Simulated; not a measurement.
# Ge6W6Mg, a composed functional: a self-consistent calculation at fixed positions

Program: an electronic-structure code (development build), plane waves with its own PAW datasets. The cell is a known structure type with other elements put in, at an estimated volume. It was generated, and needn't be a real material.

## Input

Lengths are in Å, energies in eV and positions fractional. Keys for the starting density, mixing and convergence are left out.

```yaml
crystal:
  lattice:
    - [5.36867106, 0.0, 0.0]
    - [-2.68433503, 4.64940743, 0.0]
    - [0.0, 0.0, 8.19937439]
  atoms:
    - { symbol: Ge, position: [0.3333, 0.6667, 0.0] }
    - { symbol: Ge, position: [0.6666, 0.3333, 0.0] }
    - { symbol: W, position: [0.0, 0.5, 0.24961] }
    - { symbol: W, position: [0.5, 0.0, 0.24961] }
    - { symbol: W, position: [0.5, 0.5, 0.24961] }
    - { symbol: W, position: [0.5, 0.0, 0.75039] }
    - { symbol: W, position: [0.0, 0.5, 0.75039] }
    - { symbol: W, position: [0.5, 0.5, 0.75039] }
    - { symbol: Ge, position: [0.0, 0.0, 0.33851] }
    - { symbol: Ge, position: [0.0, 0.0, 0.66149] }
    - { symbol: Mg, position: [0.0, 0.0, 0.0] }
    - { symbol: Ge, position: [0.3333, 0.6667, 0.5] }
    - { symbol: Ge, position: [0.6666, 0.3333, 0.5] }
kpoints:
  mp_grid: { grid: [4, 4, 3], shift: [0.0, 0.0, 0.0] }
magnetization:
  spin_polarized: false
scf:
  occupations: { method: fermi_dirac }
  lower_state_search: "off"
hamiltonian:
  pseudopotentials: { kind: paw }
  xc: { exchange: { b88: 0.3, rpbe: 0.7 }, correlation: lyp }
basis:
  ecutwfc: 420
```

## Result

- Free energy: -90085.0281 eV per cell, -6929.6175 eV per atom (its zero depends on the PAW datasets)
- Energy extrapolated to zero smearing: -90084.9231 eV per cell
- Valence electrons: 178
- k-points at the start of the run: 14
- Spin: not polarised

Electrons near each atom are the smooth valence density's integral over a sphere (radii in Å: Ge 1.40, W 1.40, Mg 1.40). The spheres may overlap, only waves up to 11 Å⁻¹ are summed, and the values aren't ionic charges.

| Atom | Electrons |
|---|---|
| Ge 1 | 13.60 |
| Ge 2 | 13.60 |
| W 3 | 12.89 |
| W 4 | 12.89 |
| W 5 | 12.89 |
| W 6 | 12.89 |
| W 7 | 12.89 |
| W 8 | 12.89 |
| Ge 9 | 13.18 |
| Ge 10 | 13.18 |
| Mg 11 | 8.86 |
| Ge 12 | 13.48 |
| Ge 13 | 13.48 |

Long-wave Fourier components of the smooth valence density, as its integral over the cell times exp(-iG·r), in electrons:

| h k l | d, Å | Re | Im |
|---|---|---|---|
| 0 0 1 | 8.199 | -4.38 | 0.00 |
| 0 1 0 | 4.649 | -12.7 | 0.00 |
| 1 0 0 | 4.649 | -12.7 | -0.01 |
| 1 -1 0 | 4.649 | -12.7 | -0.01 |
| 0 0 2 | 4.100 | -15.7 | 0.00 |
| 0 1 1 | 4.044 | -3.96 | 0.00 |
| 0 1 -1 | 4.044 | -3.96 | 0.00 |
| 1 0 1 | 4.044 | -3.96 | 0.00 |
| 1 0 -1 | 4.044 | -3.96 | 0.00 |
| 1 -1 1 | 4.044 | -3.96 | 0.00 |
| 1 -1 -1 | 4.044 | -3.96 | 0.00 |
| 0 1 2 | 3.075 | -6.00 | 0.00 |
| 0 1 -2 | 3.075 | -6.00 | 0.00 |
| 1 0 2 | 3.075 | -6.01 | -0.01 |

This state isn't known to be the ground state.
